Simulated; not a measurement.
# Rh2Sb2, PBE: a self-consistent calculation at fixed positions

Program: an electronic-structure code (development build), plane waves with its own PAW datasets. The cell is a known structure type with other elements put in, at an estimated volume. It was generated, and needn't be a real material.

## Input

Lengths are in Å, energies in eV and positions fractional. Keys for the starting density, mixing and convergence are left out.

```yaml
crystal:
  lattice:
    - [2.049156, 3.549239, 0.0]
    - [-2.049156, 3.549239, 0.0]
    - [0.0, 0.0, 5.62083]
  atoms:
    - { symbol: Rh, position: [0.0, 0.0, 0.0] }
    - { symbol: Rh, position: [0.0, 0.0, 0.5] }
    - { symbol: Sb, position: [0.33333, 0.33334, 0.25] }
    - { symbol: Sb, position: [0.66666, 0.66667, 0.75] }
kpoints:
  mp_grid: { grid: [5, 5, 3], shift: [0.0, 0.0, 0.0] }
magnetization:
  spin_polarized: false
scf:
  occupations: { method: fermi_dirac, width: 0.1149 }
  lower_state_search: "off"
hamiltonian:
  pseudopotentials: { kind: paw }
  xc: pbe
basis:
  ecutwfc: 420
```

## Result

- Free energy: -25776.5570 eV per cell, -6444.1392 eV per atom (its zero depends on the PAW datasets)
- Energy extrapolated to zero smearing: -25776.5069 eV per cell
- Valence electrons: 64
- k-points at the start of the run: 10
- Spin: not polarised

Electrons near each atom are the smooth valence density's integral over a sphere (radii in Å: Rh 1.40, Sb 1.40). The spheres may overlap, only waves up to 11 Å⁻¹ are summed, and the values aren't ionic charges.

| Atom | Electrons |
|---|---|
| Rh 1 | 16.33 |
| Rh 2 | 16.33 |
| Sb 3 | 13.12 |
| Sb 4 | 13.12 |

Long-wave Fourier components of the smooth valence density, as the integral over the cell of the density times exp(-iG·r), in electrons:

| h k l | d, Å | Re | Im |
|---|---|---|---|
| 0 1 0 | 3.549 | 14.2 | 0.00 |
| 1 0 0 | 3.549 | 14.2 | 0.00 |
| 1 1 0 | 3.549 | 14.2 | 0.00 |
| 0 1 1 | 3.001 | -15.3 | 0.00 |
| 0 1 -1 | 3.001 | 15.3 | 0.00 |
| 1 0 1 | 3.001 | -15.3 | 0.00 |
| 1 0 -1 | 3.001 | 15.3 | 0.00 |
| 1 1 1 | 3.001 | 15.3 | 0.00 |
| 1 1 -1 | 3.001 | -15.3 | 0.00 |
| 0 0 2 | 2.810 | 3.57 | 0.00 |
| 0 1 2 | 2.203 | 21.9 | 0.00 |
| 0 1 -2 | 2.203 | 21.9 | 0.00 |
| 1 0 2 | 2.203 | 21.9 | 0.00 |
| 1 0 -2 | 2.203 | 21.9 | 0.00 |

This state isn't known to be the ground state.
